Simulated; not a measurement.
# Ga3Tb, a composed functional: a self-consistent calculation at fixed positions

Program: an electronic-structure code (development build), plane waves with its own PAW datasets. The cell is strained, with displaced atoms. It was generated, and needn't be a real material.

## Input

Lengths are in Å, energies in eV and positions fractional. Keys for the starting density, mixing and convergence are left out.

```yaml
crystal:
  lattice:
    - [4.31762, -0.006073, -0.006879]
    - [-0.006073, 4.361414, -0.028309]
    - [-0.006879, -0.028309, 4.31792]
  atoms:
    - { symbol: Ga, position: [0.979793, 0.500136, 0.58662] }
    - { symbol: Ga, position: [0.458305, 0.956913, 0.549283] }
    - { symbol: Ga, position: [0.486099, 0.445709, 0.035025] }
    - { symbol: Tb, position: [0.973884, 0.972475, 0.985077] }
kpoints:
  mp_grid: { grid: [4, 4, 4], shift: [0.5, 0.5, 0.5] }
magnetization:
  spin_polarized: false
scf:
  occupations: { method: fermi_dirac, width: 0.0236 }
  lower_state_search: standard
hamiltonian:
  pseudopotentials: { kind: paw }
  xc: { exchange: r2scan, correlation: pbe }
basis:
  ecutwfc: 500
```

## Result

- Free energy: -21320.3676 eV per cell, -5330.0919 eV per atom (its zero depends on the PAW datasets)
- Energy extrapolated to zero smearing: -21320.3644 eV per cell
- Valence electrons: 58
- k-points at the start of the run: 32
- Spin: not polarised

Electrons near each atom are the smooth valence density's integral over a sphere (radii in Å: Ga 1.40, Tb 1.40). The spheres may overlap, only waves up to 11 Å⁻¹ are summed, and the values aren't ionic charges.

| Atom | Electrons |
|---|---|
| Ga 1 | 11.97 |
| Ga 2 | 11.93 |
| Ga 3 | 11.90 |
| Tb 4 | 16.91 |

Long-wave Fourier components of the smooth valence density, as its integral over the cell times exp(-iG·r), in electrons:

| h k l | d, Å | Re | Im |
|---|---|---|---|
| 0 1 0 | 4.361 | 3.90 | 1.81 |
| 0 0 1 | 4.318 | 5.56 | 7.87 |
| 1 0 0 | 4.318 | 3.96 | 0.03 |
| 0 1 -1 | 3.088 | 4.11 | -4.31 |
| 1 -1 0 | 3.073 | 2.28 | -3.53 |
| 1 1 0 | 3.064 | 2.36 | 1.86 |
| 1 0 -1 | 3.058 | 3.40 | -2.76 |
| 0 1 1 | 3.049 | 0.77 | -2.41 |
| 1 0 1 | 3.048 | 2.92 | 7.51 |
| 1 1 -1 | 2.512 | 27.8 | 18.4 |
| 1 -1 1 | 2.512 | 32.2 | -8.75 |
| 1 -1 -1 | 2.495 | 31.8 | 6.21 |
| 1 1 1 | 2.485 | 32.0 | 4.21 |
| 0 2 0 | 2.181 | 27.4 | 11.3 |

This state isn't known to be the ground state.
